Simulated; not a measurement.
# IrFe, PBEsol with spin-orbit coupling: a self-consistent calculation at fixed positions

Program: an electronic-structure code (development build), plane waves with its own PAW datasets. The cell is a known structure type with other elements put in, then strained and with its atoms displaced. It was generated, and needn't be a real material.

## Input

Lengths are in Å, energies in eV and positions fractional. Keys for the starting density, mixing and convergence are left out.

```yaml
crystal:
  lattice:
    - [3.065801, 0.052812, 0.024967]
    - [0.052812, 3.072931, -0.030766]
    - [0.024967, -0.030766, 3.006227]
  atoms:
    - { symbol: Ir, position: [0.508974, 0.488766, 0.484169], spin: 1, spin_axis: [0.99982, 0.01722, 0.00814] }
    - { symbol: Fe, position: [0.985296, 0.003511, 0.018525], spin: 4, spin_axis: [0.99982, 0.01722, 0.00814] }
kpoints:
  mp_grid: { grid: [6, 6, 6], shift: [0.5, 0.0, 0.5] }
magnetization:
  noncollinear: true
  spin_orbit: true
scf:
  occupations: { method: fermi_dirac }
hamiltonian:
  pseudopotentials: { kind: paw_fr }
  xc: pbesol
basis:
  ecutwfc: 420
```

## Result

- Free energy: -16278.9397 eV per cell, -8139.4698 eV per atom (its zero depends on the PAW datasets)
- Energy extrapolated to zero smearing: -16278.8964 eV per cell
- Valence electrons: 33
- k-points at the start of the run: 216
- Spin: spinor wavefunctions
- Total spin moment of the cell: about (3.5, 0.7, 1.3) μB

Electrons near each atom are the smooth valence density's integral over a sphere (radii in Å: Ir 1.40, Fe 1.40). The spheres may overlap, only waves up to 11 Å⁻¹ are summed, and the values aren't ionic charges. The spin moments are the program's own, under a smooth weight round each atom that overlaps its neighbours', so an atom can show some of a neighbour's spin and they needn't add up to the total.

| Atom | Electrons | Spin moment (x, y, z), μB |
|---|---|---|
| Ir 1 | 15.95 | 0.67, 0.14, 0.26 |
| Fe 2 | 15.76 | 2.59, 0.53, 0.99 |

Long-wave Fourier components of the smooth valence density, as its integral over the cell times exp(-iG·r), in electrons:

| h k l | d, Å | Re | Im |
|---|---|---|---|
| 0 1 0 | 3.071 | 1.41 | -0.98 |
| 1 0 0 | 3.064 | 1.36 | 1.65 |
| 0 0 1 | 3.005 | 1.43 | -2.33 |
| 1 1 0 | 2.208 | 15.8 | 0.74 |
| 0 1 -1 | 2.171 | 15.5 | 0.66 |
| 1 0 1 | 2.164 | 15.4 | 0.06 |
| 1 -1 0 | 2.132 | 15.0 | 0.21 |
| 1 0 -1 | 2.128 | 14.8 | 0.86 |
| 0 1 1 | 2.126 | 14.9 | -0.16 |
| 1 1 -1 | 1.782 | 2.81 | 1.76 |
| 1 1 1 | 1.777 | 2.95 | -0.85 |
| 1 -1 1 | 1.761 | 2.94 | 0.11 |
| 1 -1 -1 | 1.718 | 2.88 | 2.55 |
| 0 2 0 | 1.536 | 9.17 | 0.17 |

This state isn't known to be the ground state.
